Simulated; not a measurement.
# NiGa, PBE0: a self-consistent calculation at fixed positions

Program: an electronic-structure code (development build), plane waves with its own PAW datasets. The cell is a known structure type with other elements put in, at an estimated volume. It was generated, and needn't be a real material.

## Input

Lengths are in Å, energies in eV and positions fractional. Keys for the starting density, mixing and convergence are left out.

```yaml
crystal:
  lattice:
    - [2.869836, 0.0, 0.0]
    - [0.0, 2.869836, 0.0]
    - [0.0, 0.0, 2.869836]
  atoms:
    - { symbol: Ni, position: [0.5, 0.5, 0.5] }
    - { symbol: Ga, position: [0.0, 0.0, 0.0] }
kpoints:
  mp_grid: { grid: [4, 4, 4], shift: [0, 0, 0] }
magnetization:
  spin_polarized: false
scf:
  occupations: { method: fermi_dirac, width: 0.0469 }
hamiltonian:
  pseudopotentials: { kind: paw }
  xc: pbe0
basis:
  ecutwfc: 420
```

## Result

The hybrid ran on the mesh above. Its free energy and density were then corrected to a 6×6×6 mesh, by adding the change that a PBE run showed between the two meshes.

- Free energy: -9622.2139 eV per cell, -4811.1070 eV per atom (its zero depends on the PAW datasets)
- Valence electrons: 31
- k-points at the start of the run: 10
- Spin: not polarised

Electrons near each atom are the smooth valence density's integral over a sphere (radii in Å: Ni 1.38, Ga 1.40). The spheres may overlap, only waves up to 11 Å⁻¹ are summed, and the values aren't ionic charges.

| Atom | Electrons |
|---|---|
| Ni 1 | 17.94 |
| Ga 2 | 12.28 |

Long-wave Fourier components of the smooth valence density, as its integral over the cell times exp(-iG·r), in electrons:

| h k l | d, Å | Re | Im |
|---|---|---|---|
| 0 0 1 | 2.870 | -4.57 | 0.00 |
| 0 1 0 | 2.870 | -4.57 | 0.00 |
| 1 0 0 | 2.870 | -4.57 | 0.00 |
| 0 1 1 | 2.029 | 17.7 | 0.00 |
| 0 1 -1 | 2.029 | 17.7 | 0.00 |
| 1 0 1 | 2.029 | 17.7 | 0.00 |
| 1 0 -1 | 2.029 | 17.7 | 0.00 |
| 1 1 0 | 2.029 | 17.7 | 0.00 |
| 1 -1 0 | 2.029 | 17.7 | 0.00 |
| 1 1 1 | 1.657 | -2.89 | 0.00 |
| 1 1 -1 | 1.657 | -2.89 | 0.00 |
| 1 -1 1 | 1.657 | -2.89 | 0.00 |
| 1 -1 -1 | 1.657 | -2.89 | 0.00 |
| 0 0 2 | 1.435 | 12.6 | 0.00 |

This state isn't known to be the ground state.
